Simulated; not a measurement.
# B4Fe2H4, a composed functional: a self-consistent calculation at fixed positions

Program: an electronic-structure code (development build), plane waves with its own PAW datasets. The cell is a known structure type with other elements put in, then strained and with its atoms displaced. It was generated, and needn't be a real material.

## Input

Lengths are in Å, energies in eV and positions fractional. Keys for the starting density, mixing and convergence are left out.

```yaml
crystal:
  lattice:
    - [4.895366, -0.014302, -0.008269]
    - [-0.014302, 4.889109, -0.004201]
    - [-0.004595, -0.002334, 2.718705]
  atoms:
    - { symbol: B, position: [0.388687, 0.89838, 0.006857] }
    - { symbol: B, position: [0.107354, 0.394152, 0.998676] }
    - { symbol: B, position: [0.607162, 0.110286, 0.993069] }
    - { symbol: B, position: [0.890895, 0.603605, 0.996625] }
    - { symbol: Fe, position: [0.003745, 0.001977, 0.017917] }
    - { symbol: Fe, position: [0.502298, 0.495767, 0.009045] }
    - { symbol: H, position: [0.186429, 0.685868, 0.501241] }
    - { symbol: H, position: [0.319797, 0.187342, 0.501656] }
    - { symbol: H, position: [0.81606, 0.315537, 0.508763] }
    - { symbol: H, position: [0.680682, 0.816565, 0.502033] }
kpoints:
  mp_grid: { grid: [4, 4, 7], shift: [0.0, 0.5, 0.0] }
magnetization:
  spin_polarized: false
scf:
  occupations: { method: fermi_dirac }
  lower_state_search: "off"
hamiltonian:
  pseudopotentials: { kind: paw }
  xc: { exchange: r2scan, correlation: pbesol }
basis:
  ecutwfc: 500
```

## Result

- Free energy: -9657.6406 eV per cell, -965.7641 eV per atom (its zero depends on the PAW datasets)
- Energy extrapolated to zero smearing: -9657.5506 eV per cell
- Valence electrons: 48
- k-points at the start of the run: 56
- Spin: not polarised

Electrons near each atom are the smooth valence density's integral over a sphere (radii in Å: B 1.15, Fe 1.40, H 0.66). The spheres may overlap, only waves up to 11 Å⁻¹ are summed, and the values aren't ionic charges.

| Atom | Electrons |
|---|---|
| B 1 | 3.25 |
| B 2 | 3.27 |
| B 3 | 3.27 |
| B 4 | 3.26 |
| Fe 5 | 16.40 |
| Fe 6 | 16.41 |
| H 7 | 0.52 |
| H 8 | 0.53 |
| H 9 | 0.53 |
| H 10 | 0.52 |

Long-wave Fourier components of the smooth valence density, as its integral over the cell times exp(-iG·r), in electrons:

| h k l | d, Å | Re | Im |
|---|---|---|---|
| 1 0 0 | 4.895 | -0.03 | -0.16 |
| 0 1 0 | 4.889 | -0.02 | -0.68 |
| 1 -1 0 | 3.469 | 20.1 | -0.78 |
| 1 1 0 | 3.449 | 20.2 | -0.32 |
| 0 0 1 | 2.719 | 24.4 | -1.73 |
| 2 0 0 | 2.448 | 19.5 | -0.77 |
| 0 2 0 | 2.445 | 19.6 | 0.30 |
| 1 0 -1 | 2.380 | 0.09 | 0.42 |
| 0 1 -1 | 2.378 | -0.09 | 0.13 |
| 0 1 1 | 2.374 | -0.02 | -1.02 |
| 1 0 1 | 2.373 | -0.11 | -0.62 |
| 2 -1 0 | 2.194 | 0.37 | 0.28 |
| 1 -2 0 | 2.192 | -0.38 | 0.57 |
| 2 1 0 | 2.184 | -0.37 | -0.61 |

This state isn't known to be the ground state.
